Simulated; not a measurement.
# K2Cl2Se6, r2SCANh: a self-consistent calculation at fixed positions

Program: an electronic-structure code (development build), plane waves with its own PAW datasets. The cell is a known structure type with other elements put in, at an estimated volume. It was generated, and needn't be a real material.

## Input

Lengths are in Å, energies in eV and positions fractional. Keys for the starting density, mixing and convergence are left out.

```yaml
crystal:
  lattice:
    - [2.484556, -5.806686, 0.0]
    - [2.484556, -2.371798, -5.300211]
    - [5.543176, 5.806686, 0.0]
  atoms:
    - { symbol: K, position: [0.712, 0.644, 0.068] }
    - { symbol: K, position: [0.288, 0.356, 0.932] }
    - { symbol: Cl, position: [0.322, 0.839, 0.483] }
    - { symbol: Cl, position: [0.678, 0.161, 0.517] }
    - { symbol: Se, position: [0.75, 0.77, 0.66] }
    - { symbol: Se, position: [0.14, 0.09, 0.66] }
    - { symbol: Se, position: [0.43, 0.48, 0.66] }
    - { symbol: Se, position: [0.25, 0.23, 0.34] }
    - { symbol: Se, position: [0.86, 0.91, 0.34] }
    - { symbol: Se, position: [0.57, 0.52, 0.34] }
kpoints:
  mp_grid: { grid: [2, 2, 2], shift: [0, 0, 0] }
magnetization:
  spin_polarized: false
scf:
  occupations: { method: fermi_dirac }
hamiltonian:
  pseudopotentials: { kind: paw }
  xc: r2scanh
basis:
  ecutwfc: 500
```

## Result

The hybrid ran on the mesh above. Its free energy and density were then corrected to a 4×4×3 mesh, by adding the change that an r2SCAN run showed between the two meshes.

- Free energy: -38110.7489 eV per cell, -3811.0749 eV per atom (its zero depends on the PAW datasets)
- Valence electrons: 128
- k-points at the start of the run: 4
- Spin: not polarised

Electrons near each atom are the smooth valence density's integral over a sphere (radii in Å: K 1.40, Cl 1.28, Se 1.40). The spheres may overlap, only waves up to 11 Å⁻¹ are summed, and the values aren't ionic charges.

| Atom | Electrons |
|---|---|
| K 1 | 7.89 |
| K 2 | 7.89 |
| Cl 3 | 6.47 |
| Cl 4 | 6.47 |
| Se 5 | 15.04 |
| Se 6 | 15.04 |
| Se 7 | 15.05 |
| Se 8 | 15.04 |
| Se 9 | 15.04 |
| Se 10 | 15.05 |

Long-wave Fourier components of the smooth valence density, as its integral over the cell times exp(-iG·r), in electrons:

| h k l | d, Å | Re | Im |
|---|---|---|---|
| 0 0 1 | 7.152 | -45.4 | 0.00 |
| 1 0 -1 | 5.300 | -3.79 | 0.00 |
| 1 1 0 | 5.300 | -3.79 | 0.00 |
| 0 1 0 | 5.300 | -3.79 | 0.00 |
| 0 1 1 | 4.873 | -15.0 | 0.00 |
| 1 0 0 | 4.873 | -15.0 | 0.00 |
| 1 1 -1 | 4.873 | -15.0 | 0.00 |
| 1 1 1 | 3.830 | -8.58 | 0.00 |
| 1 0 -2 | 3.830 | -8.58 | 0.00 |
| 0 1 -1 | 3.830 | -8.58 | 0.00 |
| 0 0 2 | 3.576 | -15.5 | 0.00 |
| 0 1 2 | 3.376 | 11.6 | 0.00 |
| 1 0 1 | 3.376 | 11.6 | 0.00 |
| 1 1 -2 | 3.376 | 11.6 | 0.00 |

This state isn't known to be the ground state.
